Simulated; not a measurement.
# F6MnGa2Na, BLYP: a self-consistent calculation at fixed positions

Program: an electronic-structure code (development build), plane waves with its own PAW datasets. The cell is a known structure type with other elements put in, at an estimated volume. It was generated, and needn't be a real material.

## Input

Lengths are in Å, energies in eV and positions fractional. Keys for the starting density, mixing and convergence are left out.

```yaml
crystal:
  lattice:
    - [0.0, 5.29904, 0.0]
    - [5.29904, 0.0, 0.0]
    - [2.64952, 2.64952, -3.879095]
  atoms:
    - { symbol: F, position: [0.231, 0.231, 0.538] }
    - { symbol: F, position: [0.769, 0.769, 0.462] }
    - { symbol: Mn, position: [0.0, 0.0, 0.0] }
    - { symbol: Ga, position: [0.75, 0.25, 0.5] }
    - { symbol: Ga, position: [0.25, 0.75, 0.5] }
    - { symbol: F, position: [0.221, 0.221, 0.0] }
    - { symbol: F, position: [0.221, 0.779, 0.0] }
    - { symbol: F, position: [0.779, 0.779, 0.0] }
    - { symbol: F, position: [0.779, 0.221, 0.0] }
    - { symbol: Na, position: [0.5, 0.5, 0.0] }
kpoints:
  mp_grid: { grid: [4, 4, 5], shift: [0.5, 0.5, 0.5] }
magnetization:
  spin_polarized: false
scf:
  occupations: { method: fermi_dirac }
  lower_state_search: "off"
hamiltonian:
  pseudopotentials: { kind: paw }
  xc: blyp
basis:
  ecutwfc: 420
```

## Result

- Free energy: -17846.0807 eV per cell, -1784.6081 eV per atom (its zero depends on the PAW datasets)
- Energy extrapolated to zero smearing: -17845.9178 eV per cell
- Valence electrons: 92
- k-points at the start of the run: 26
- Spin: not polarised

Electrons near each atom are the smooth valence density's integral over a sphere (radii in Å: F 0.96, Mn 1.40, Ga 1.40, Na 1.40). The spheres may overlap, only waves up to 11 Å⁻¹ are summed, and the values aren't ionic charges.

| Atom | Electrons |
|---|---|
| F 1 | 6.80 |
| F 2 | 6.80 |
| Mn 3 | 19.27 |
| Ga 4 | 11.59 |
| Ga 5 | 11.59 |
| F 6 | 6.89 |
| F 7 | 6.89 |
| F 8 | 6.89 |
| F 9 | 6.89 |
| Na 10 | 9.00 |

Long-wave Fourier components of the smooth valence density, as its integral over the cell times exp(-iG·r), in electrons:

| h k l | d, Å | Re | Im |
|---|---|---|---|
| 0 1 0 | 4.376 | 10.7 | 0.00 |
| 0 1 1 | 4.376 | 10.7 | 0.00 |
| 1 0 0 | 4.376 | 10.7 | 0.00 |
| 1 0 1 | 4.376 | 10.7 | 0.00 |
| 0 0 1 | 3.879 | 11.2 | 0.00 |
| 1 1 1 | 3.747 | 11.6 | 0.00 |
| 1 -1 0 | 3.747 | 11.6 | 0.00 |
| 1 1 0 | 2.695 | 23.8 | 0.00 |
| 1 1 2 | 2.695 | 23.8 | 0.00 |
| 1 -1 1 | 2.695 | 23.8 | 0.00 |
| 1 -1 -1 | 2.695 | 23.8 | 0.00 |
| 0 2 1 | 2.650 | 23.9 | 0.00 |
| 2 0 1 | 2.650 | 23.9 | 0.00 |
| 0 1 2 | 2.324 | 2.89 | 0.00 |

This state isn't known to be the ground state.
